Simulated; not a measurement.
# Sn2Er2Pt4, PBE: a self-consistent calculation at fixed positions

Program: an electronic-structure code (development build), plane waves with its own PAW datasets. The cell is strained, with displaced atoms. It was generated, and needn't be a real material.

## Input

Lengths are in Å, energies in eV and positions fractional. Keys for the starting density, mixing and convergence are left out.

```yaml
crystal:
  lattice:
    - [2.165534, 3.828172, 0.035245]
    - [-2.261366, 3.8835, 0.057057]
    - [-0.043347, 0.105906, 8.98069]
  atoms:
    - { symbol: Sn, position: [0.993255, 0.018465, 0.005385] }
    - { symbol: Sn, position: [0.996176, 0.006728, 0.502637] }
    - { symbol: Er, position: [0.337162, 0.33728, 0.247007] }
    - { symbol: Er, position: [0.653764, 0.685264, 0.750534] }
    - { symbol: Pt, position: [0.328987, 0.334059, 0.590901] }
    - { symbol: Pt, position: [0.657262, 0.672573, 0.090325] }
    - { symbol: Pt, position: [0.349956, 0.33202, 0.908793] }
    - { symbol: Pt, position: [0.666102, 0.662097, 0.410302] }
kpoints:
  mp_grid: { grid: [5, 5, 2], shift: [0.0, 0.0, 0.0] }
magnetization:
  spin_polarized: true
scf:
  occupations: { method: fermi_dirac }
hamiltonian:
  pseudopotentials: { kind: paw }
  xc: pbe
basis:
  ecutwfc: 420
```

## Result

- Free energy: -86321.8890 eV per cell, -10790.2361 eV per atom (its zero depends on the PAW datasets)
- Energy extrapolated to zero smearing: -86321.7398 eV per cell
- Valence electrons: 144
- k-points at the start of the run: 26
- Spin: collinear
- Total spin moment of the cell: about 5.5 μB

Electrons near each atom are the smooth valence density's integral over a sphere (radii in Å: Sn 1.40, Er 1.40, Pt 1.40). The spheres may overlap, only waves up to 11 Å⁻¹ are summed, and the values aren't ionic charges. The spin moments are the program's own, from other spheres that don't overlap.

| Atom | Electrons | Spin moment, μB |
|---|---|---|
| Sn 1 | 12.53 | 0.00 |
| Sn 2 | 12.51 | 0.00 |
| Er 3 | 20.02 | 2.67 |
| Er 4 | 20.02 | 2.67 |
| Pt 5 | 17.15 | 0.01 |
| Pt 6 | 17.16 | 0.01 |
| Pt 7 | 17.14 | 0.01 |
| Pt 8 | 17.13 | 0.01 |

Long-wave Fourier components of the smooth valence density, as its integral over the cell times exp(-iG·r), in electrons:

| h k l | d, Å | Re | Im |
|---|---|---|---|
| 0 0 1 | 8.979 | 0.40 | -0.03 |
| 0 0 2 | 4.489 | 9.61 | -1.64 |
| 0 1 0 | 3.880 | -22.0 | -0.46 |
| 1 1 0 | 3.854 | -21.7 | -0.13 |
| 1 0 0 | 3.798 | -26.3 | 0.27 |
| 0 1 1 | 3.588 | -4.45 | 1.14 |
| 1 1 1 | 3.572 | 4.84 | -0.92 |
| 0 1 -1 | 3.536 | 5.47 | -2.39 |
| 1 1 -1 | 3.512 | -3.19 | 1.64 |
| 1 0 1 | 3.502 | -5.84 | -0.70 |
| 1 0 -1 | 3.493 | 2.18 | 1.43 |
| 0 0 3 | 2.993 | -1.18 | -0.50 |
| 0 1 2 | 2.965 | 20.0 | -2.99 |
| 1 1 2 | 2.959 | 21.7 | -1.01 |

This state isn't known to be the ground state. An open f shell has many self-consistent states, and a run often ends in a higher one.
